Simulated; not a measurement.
# HoGa3, PBE: a self-consistent calculation at fixed positions

Program: an electronic-structure code (development build), plane waves with its own PAW datasets. The cell is a known structure type with other elements put in, at an estimated volume. It was generated, and needn't be a real material.

## Input

Lengths are in Å, energies in eV and positions fractional. Keys for the starting density, mixing and convergence are left out.

```yaml
crystal:
  lattice:
    - [4.25363657, 0.0, 0.0]
    - [0.0, 4.25363657, 0.0]
    - [0.0, 0.0, 4.25363657]
  atoms:
    - { symbol: Ho, position: [0.0, 0.0, 0.0], spin: 4, spin_axis: [1.0, 0.0, 0.0] }
    - { symbol: Ga, position: [0.0, 0.5, 0.5] }
    - { symbol: Ga, position: [0.5, 0.0, 0.5] }
    - { symbol: Ga, position: [0.5, 0.5, 0.0] }
kpoints:
  mp_grid: { grid: [4, 4, 4], shift: [0.5, 0.5, 0.5] }
magnetization:
  noncollinear: true
  spin_orbit: false
  spin_spiral: { q: [0.5, 0.0, 0.0] }
scf:
  occupations: { method: fermi_dirac }
hamiltonian:
  pseudopotentials: { kind: paw }
  xc: pbe
basis:
  ecutwfc: 420
```

## Result

- Free energy: -22670.3162 eV per cell, -5667.5791 eV per atom (its zero depends on the PAW datasets)
- Energy extrapolated to zero smearing: -22670.2587 eV per cell
- Valence electrons: 60
- k-points at the start of the run: 6
- Spin: spinor wavefunctions

Electrons near each atom are the smooth valence density's integral over a sphere (radii in Å: Ho 1.40, Ga 1.40). The spheres may overlap, only waves up to 11 Å⁻¹ are summed, and the values aren't ionic charges. The spin moments are the program's own, under a smooth weight round each atom that overlaps its neighbours', so an atom can show some of a neighbour's spin and they needn't add up to the total. Each is in the spiral's frame at its atom.

| Atom | Electrons | Spin moment (x, y, z), μB |
|---|---|---|
| Ho 1 | 18.91 | 3.49, 0.00, 0.00 |
| Ga 2 | 11.89 | -0.01, 0.00, 0.00 |
| Ga 3 | 11.90 | 0.00, 0.00, 0.00 |
| Ga 4 | 11.90 | 0.00, 0.00, 0.00 |

Long-wave Fourier components of the smooth valence density, as its integral over the cell times exp(-iG·r), in electrons:

| h k l | d, Å | Re | Im |
|---|---|---|---|
| 0 0 1 | 4.254 | 5.83 | 0.00 |
| 0 1 0 | 4.254 | 5.83 | 0.00 |
| 1 0 0 | 4.254 | 5.82 | 0.00 |
| 0 1 1 | 3.008 | 4.38 | 0.00 |
| 0 1 -1 | 3.008 | 4.38 | 0.00 |
| 1 0 1 | 3.008 | 4.38 | 0.00 |
| 1 0 -1 | 3.008 | 4.38 | 0.00 |
| 1 1 0 | 3.008 | 4.38 | 0.00 |
| 1 -1 0 | 3.008 | 4.38 | 0.00 |
| 1 1 1 | 2.456 | 35.5 | 0.00 |
| 1 1 -1 | 2.456 | 35.5 | 0.00 |
| 1 -1 1 | 2.456 | 35.5 | 0.00 |
| 1 -1 -1 | 2.456 | 35.5 | 0.00 |
| 0 0 2 | 2.127 | 31.7 | 0.00 |

A later search on this cell and these settings reached a state 5.9 meV per atom lower, so the state above isn't the ground state. An open f shell has many self-consistent states, and a run often ends in a higher one.
